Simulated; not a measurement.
# K6Sb2Co, a composed functional: a self-consistent calculation at fixed positions

Program: an electronic-structure code (development build), plane waves with its own PAW datasets. The cell is a known structure type with other elements put in, then strained and with its atoms displaced. It was generated, and needn't be a real material.

## Input

Lengths are in Å, energies in eV and positions fractional. Keys for the starting density, mixing and convergence are left out.

```yaml
crystal:
  lattice:
    - [4.33272, 7.540693, 0.007955]
    - [-4.384565, 7.570626, 0.006388]
    - [0.000813, 0.004297, 4.517469]
  atoms:
    - { symbol: K, position: [0.237472, 0.762326, 0.980271] }
    - { symbol: K, position: [0.788601, 0.980814, 0.007782] }
    - { symbol: K, position: [0.989583, 0.218482, 0.006436] }
    - { symbol: Sb, position: [0.343824, 0.334007, 0.975258] }
    - { symbol: Sb, position: [0.676295, 0.687791, 0.999121] }
    - { symbol: K, position: [0.589407, 0.395287, 0.523571] }
    - { symbol: K, position: [0.423626, 0.978815, 0.535605] }
    - { symbol: K, position: [0.029323, 0.579258, 0.555177] }
    - { symbol: Co, position: [0.980357, 0.959387, 0.523534] }
kpoints:
  mp_grid: { grid: [3, 3, 4], shift: [0.0, 0.0, 0.5] }
magnetization:
  spin_polarized: false
scf:
  occupations: { method: gaussian, width: 0.0507 }
  lower_state_search: "off"
hamiltonian:
  pseudopotentials: { kind: paw }
  xc: { exchange: { b88: 0.14, rpw86: 0.86 }, correlation: pbe }
basis:
  ecutwfc: 420
```

## Result

- Free energy: -27530.8061 eV per cell, -3058.9785 eV per atom (its zero depends on the PAW datasets)
- Energy extrapolated to zero smearing: -27530.7811 eV per cell
- Valence electrons: 101
- k-points at the start of the run: 18
- Spin: not polarised

Electrons near each atom are the smooth valence density's integral over a sphere (radii in Å: K 1.40, Sb 1.40, Co 1.39). The spheres may overlap, only waves up to 11 Å⁻¹ are summed, and the values aren't ionic charges.

| Atom | Electrons |
|---|---|
| K 1 | 7.92 |
| K 2 | 7.98 |
| K 3 | 7.88 |
| Sb 4 | 13.13 |
| Sb 5 | 13.12 |
| K 6 | 7.87 |
| K 7 | 7.88 |
| K 8 | 7.91 |
| Co 9 | 16.32 |

Long-wave Fourier components of the smooth valence density, as its integral over the cell times exp(-iG·r), in electrons:

| h k l | d, Å | Re | Im |
|---|---|---|---|
| 0 1 0 | 7.573 | 8.18 | 6.03 |
| 1 1 0 | 7.556 | 6.18 | 9.47 |
| 1 0 0 | 7.529 | 6.77 | 2.31 |
| 0 0 1 | 4.518 | 9.44 | 9.02 |
| 1 2 0 | 4.374 | 21.9 | -0.62 |
| 1 -1 0 | 4.359 | 24.2 | -0.69 |
| 2 1 0 | 4.348 | 24.9 | 6.04 |
| 0 1 1 | 3.881 | -12.2 | -2.14 |
| 1 1 1 | 3.881 | -16.0 | -4.33 |
| 0 1 -1 | 3.879 | -10.8 | -1.48 |
| 1 0 1 | 3.876 | -9.33 | 0.86 |
| 1 1 -1 | 3.874 | -10.3 | -4.32 |
| 1 0 -1 | 3.871 | -14.6 | -1.01 |
| 0 2 0 | 3.787 | 4.68 | 11.0 |

This state isn't known to be the ground state.
